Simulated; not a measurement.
# AgO2K2Se4, r2SCAN: a self-consistent calculation at fixed positions

Program: an electronic-structure code (development build), plane waves with its own PAW datasets. The cell is a known structure type with other elements put in, at an estimated volume. It was generated, and needn't be a real material.

## Input

Lengths are in Å, energies in eV and positions fractional. Keys for the starting density, mixing and convergence are left out.

```yaml
crystal:
  lattice:
    - [-3.495012, 3.495012, 4.375015]
    - [3.495012, -3.495012, 4.375015]
    - [3.495012, 3.495012, -4.375015]
  atoms:
    - { symbol: Ag, position: [0.0, 0.0, 0.0] }
    - { symbol: O, position: [0.212, 0.212, 0.0] }
    - { symbol: O, position: [0.788, 0.788, 0.0] }
    - { symbol: K, position: [0.75, 0.25, 0.5] }
    - { symbol: K, position: [0.25, 0.75, 0.5] }
    - { symbol: Se, position: [0.23, 0.23, 0.46] }
    - { symbol: Se, position: [0.23, 0.77, 0.0] }
    - { symbol: Se, position: [0.77, 0.77, 0.54] }
    - { symbol: Se, position: [0.77, 0.23, 0.0] }
kpoints:
  mp_grid: { grid: [4, 4, 4], shift: [0.0, 0.0, 0.0] }
magnetization:
  spin_polarized: false
scf:
  occupations: { method: fermi_dirac }
  lower_state_search: "off"
hamiltonian:
  pseudopotentials: { kind: paw }
  xc: r2scan
basis:
  ecutwfc: 500
```

## Result

- Free energy: -33730.0804 eV per cell, -3747.7867 eV per atom (its zero depends on the PAW datasets)
- Energy extrapolated to zero smearing: -33729.8797 eV per cell
- Valence electrons: 113
- k-points at the start of the run: 13
- Spin: not polarised

Electrons near each atom are the smooth valence density's integral over a sphere (radii in Å: Ag 1.40, O 0.95, K 1.40, Se 1.40). The spheres may overlap, only waves up to 11 Å⁻¹ are summed, and the values aren't ionic charges.

| Atom | Electrons |
|---|---|
| Ag 1 | 19.48 |
| O 2 | 5.49 |
| O 3 | 5.49 |
| K 4 | 7.85 |
| K 5 | 7.85 |
| Se 6 | 14.96 |
| Se 7 | 14.96 |
| Se 8 | 14.96 |
| Se 9 | 14.96 |

Long-wave Fourier components of the smooth valence density, as its integral over the cell times exp(-iG·r), in electrons:

| h k l | d, Å | Re | Im |
|---|---|---|---|
| 0 1 0 | 5.461 | 26.0 | 0.00 |
| 0 1 -1 | 5.461 | 26.0 | 0.00 |
| 1 0 0 | 5.461 | 26.0 | 0.00 |
| 1 0 -1 | 5.461 | 26.0 | 0.00 |
| 1 -1 0 | 4.943 | 13.8 | 0.00 |
| 0 0 1 | 4.943 | 13.8 | 0.00 |
| 1 1 -1 | 4.375 | 44.9 | 0.00 |
| 1 -1 1 | 3.495 | -11.3 | 0.00 |
| 1 -1 -1 | 3.495 | -11.3 | 0.00 |
| 0 2 -1 | 3.276 | 16.3 | 0.00 |
| 1 1 0 | 3.276 | 16.3 | 0.00 |
| 1 1 -2 | 3.276 | 16.3 | 0.00 |
| 2 0 -1 | 3.276 | 16.3 | 0.00 |
| 2 -1 0 | 2.944 | 9.03 | 0.00 |

This state isn't known to be the ground state.
